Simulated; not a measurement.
# Bi2Li2F8P, PBE: a self-consistent calculation at fixed positions

Program: an electronic-structure code (development build), plane waves with its own PAW datasets. The cell is a crystal's, with a point defect. It was generated, and needn't be a real material.

## Input

Lengths are in Å, energies in eV and positions fractional. Keys for the starting density, mixing and convergence are left out.

```yaml
crystal:
  lattice:
    - [-0.025135, 5.567767, 0.001392]
    - [5.592267, -0.025135, 0.004652]
    - [2.7786, 2.76983, -5.927558]
  atoms:
    - { symbol: Bi, position: [0.992516, 0.995308, 0.011102] }
    - { symbol: Bi, position: [0.732697, 0.238544, 0.493565] }
    - { symbol: Li, position: [0.484374, 0.552298, 0.009528] }
    - { symbol: Li, position: [0.227356, 0.749093, 0.518205] }
    - { symbol: F, position: [0.347184, 0.36786, 0.654386] }
    - { symbol: F, position: [0.13892, 0.246641, 0.183086] }
    - { symbol: F, position: [0.051518, 0.994965, 0.60665] }
    - { symbol: F, position: [0.665421, 0.529771, 0.196924] }
    - { symbol: F, position: [0.427515, 0.837087, 0.856874] }
    - { symbol: F, position: [0.592815, 0.961583, 0.345025] }
    - { symbol: F, position: [0.742015, 0.354678, 0.844741] }
    - { symbol: F, position: [0.109589, 0.653181, 0.367327] }
    - { symbol: P, position: [0.76524, 0.737731, 0.574837] }
kpoints:
  mp_grid: { grid: [4, 4, 3], shift: [0.0, 0.5, 0.0] }
magnetization:
  spin_polarized: false
scf:
  occupations: { method: fermi_dirac }
  lower_state_search: "off"
hamiltonian:
  pseudopotentials: { kind: paw }
  xc: pbe
basis:
  ecutwfc: 420
```

## Result

- Free energy: -32426.7135 eV per cell, -2494.3626 eV per atom (its zero depends on the PAW datasets)
- Energy extrapolated to zero smearing: -32426.6495 eV per cell
- Valence electrons: 97
- k-points at the start of the run: 24
- Spin: not polarised

Electrons near each atom are the smooth valence density's integral over a sphere (radii in Å: Bi 1.40, Li 1.40, F 0.96, P 1.39). The spheres may overlap, only waves up to 11 Å⁻¹ are summed, and the values aren't ionic charges.

| Atom | Electrons |
|---|---|
| Bi 1 | 12.35 |
| Bi 2 | 12.59 |
| Li 3 | 4.05 |
| Li 4 | 4.14 |
| F 5 | 6.67 |
| F 6 | 6.65 |
| F 7 | 6.68 |
| F 8 | 6.68 |
| F 9 | 6.70 |
| F 10 | 6.68 |
| F 11 | 6.63 |
| F 12 | 6.69 |
| P 13 | 4.26 |

Long-wave Fourier components of the smooth valence density, as its integral over the cell times exp(-iG·r), in electrons:

| h k l | d, Å | Re | Im |
|---|---|---|---|
| 0 0 1 | 5.931 | -7.82 | -2.01 |
| 0 1 0 | 5.061 | 7.45 | -7.23 |
| 0 1 1 | 5.055 | 4.73 | 5.93 |
| 1 0 0 | 5.041 | 5.06 | 8.92 |
| 1 0 1 | 5.039 | 5.66 | -9.07 |
| 1 -1 0 | 3.963 | 3.30 | 0.00 |
| 1 1 1 | 3.928 | 3.58 | -7.57 |
| 1 -1 1 | 3.296 | 17.8 | 2.09 |
| 1 -1 -1 | 3.294 | 11.9 | 0.84 |
| 1 1 0 | 3.277 | 19.8 | -4.59 |
| 1 1 2 | 3.272 | 21.3 | 5.26 |
| 0 1 -1 | 3.231 | -1.40 | 0.22 |
| 0 1 2 | 3.226 | 1.76 | 1.84 |
| 1 0 -1 | 3.224 | -1.05 | 2.01 |

This state isn't known to be the ground state.
